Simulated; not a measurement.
# Bi2O4HoBr, r2SCAN: a self-consistent calculation at fixed positions

Program: an electronic-structure code (development build), plane waves with its own PAW datasets. The cell is strained, with displaced atoms. It was generated, and needn't be a real material.

## Input

Lengths are in Å, energies in eV and positions fractional. Keys for the starting density, mixing and convergence are left out.

```yaml
crystal:
  lattice:
    - [3.88275, 0.02364, 0.001184]
    - [0.02364, 3.829367, -0.025592]
    - [0.0028, -0.060526, 9.447649]
  atoms:
    - { symbol: Bi, position: [0.44433, 0.444571, 0.71973] }
    - { symbol: Bi, position: [0.593374, 0.361718, 0.293622] }
    - { symbol: O, position: [0.539597, 0.973157, 0.838021] }
    - { symbol: O, position: [0.961303, 0.468648, 0.866005] }
    - { symbol: O, position: [0.554474, 0.986922, 0.135423] }
    - { symbol: O, position: [0.027929, 0.464291, 0.137738] }
    - { symbol: Ho, position: [0.0228, 0.004424, 0.011937] }
    - { symbol: Br, position: [0.02391, 0.060027, 0.50564] }
kpoints:
  mp_grid: { grid: [5, 5, 2], shift: [0.5, 0.0, 0.5] }
magnetization:
  spin_polarized: false
scf:
  occupations: { method: gaussian, width: 0.0944 }
  lower_state_search: standard
hamiltonian:
  pseudopotentials: { kind: paw }
  xc: r2scan
basis:
  ecutwfc: 500
```

## Result

- Free energy: -41220.6718 eV per cell, -5152.5840 eV per atom (its zero depends on the PAW datasets)
- Energy extrapolated to zero smearing: -41220.6200 eV per cell
- Valence electrons: 82
- k-points at the start of the run: 25
- Spin: not polarised

Electrons near each atom are the smooth valence density's integral over a sphere (radii in Å: Bi 1.40, O 0.95, Ho 1.40, Br 1.40). The spheres may overlap, only waves up to 11 Å⁻¹ are summed, and the values aren't ionic charges.

| Atom | Electrons |
|---|---|
| Bi 1 | 12.68 |
| Bi 2 | 12.71 |
| O 3 | 5.66 |
| O 4 | 5.64 |
| O 5 | 5.73 |
| O 6 | 5.68 |
| Ho 7 | 19.03 |
| Br 8 | 6.16 |

Long-wave Fourier components of the smooth valence density, as its integral over the cell times exp(-iG·r), in electrons:

| h k l | d, Å | Re | Im |
|---|---|---|---|
| 0 0 1 | 9.447 | 21.8 | -0.46 |
| 0 0 2 | 4.723 | -2.60 | -1.76 |
| 1 0 0 | 3.882 | 2.53 | 2.52 |
| 0 1 0 | 3.829 | 4.08 | -13.4 |
| 1 0 1 | 3.592 | 22.2 | -3.19 |
| 1 0 -1 | 3.590 | 9.24 | 2.43 |
| 0 1 -1 | 3.565 | 18.4 | 6.01 |
| 0 1 1 | 3.533 | 10.1 | -0.40 |
| 0 0 3 | 3.149 | 4.52 | -6.09 |
| 1 0 2 | 3.000 | 24.8 | -6.74 |
| 1 0 -2 | 2.998 | 34.7 | -1.70 |
| 0 1 -2 | 2.994 | 24.1 | 8.50 |
| 0 1 2 | 2.956 | 26.9 | 3.25 |
| 1 1 0 | 2.743 | 10.4 | 2.59 |

This state isn't known to be the ground state.
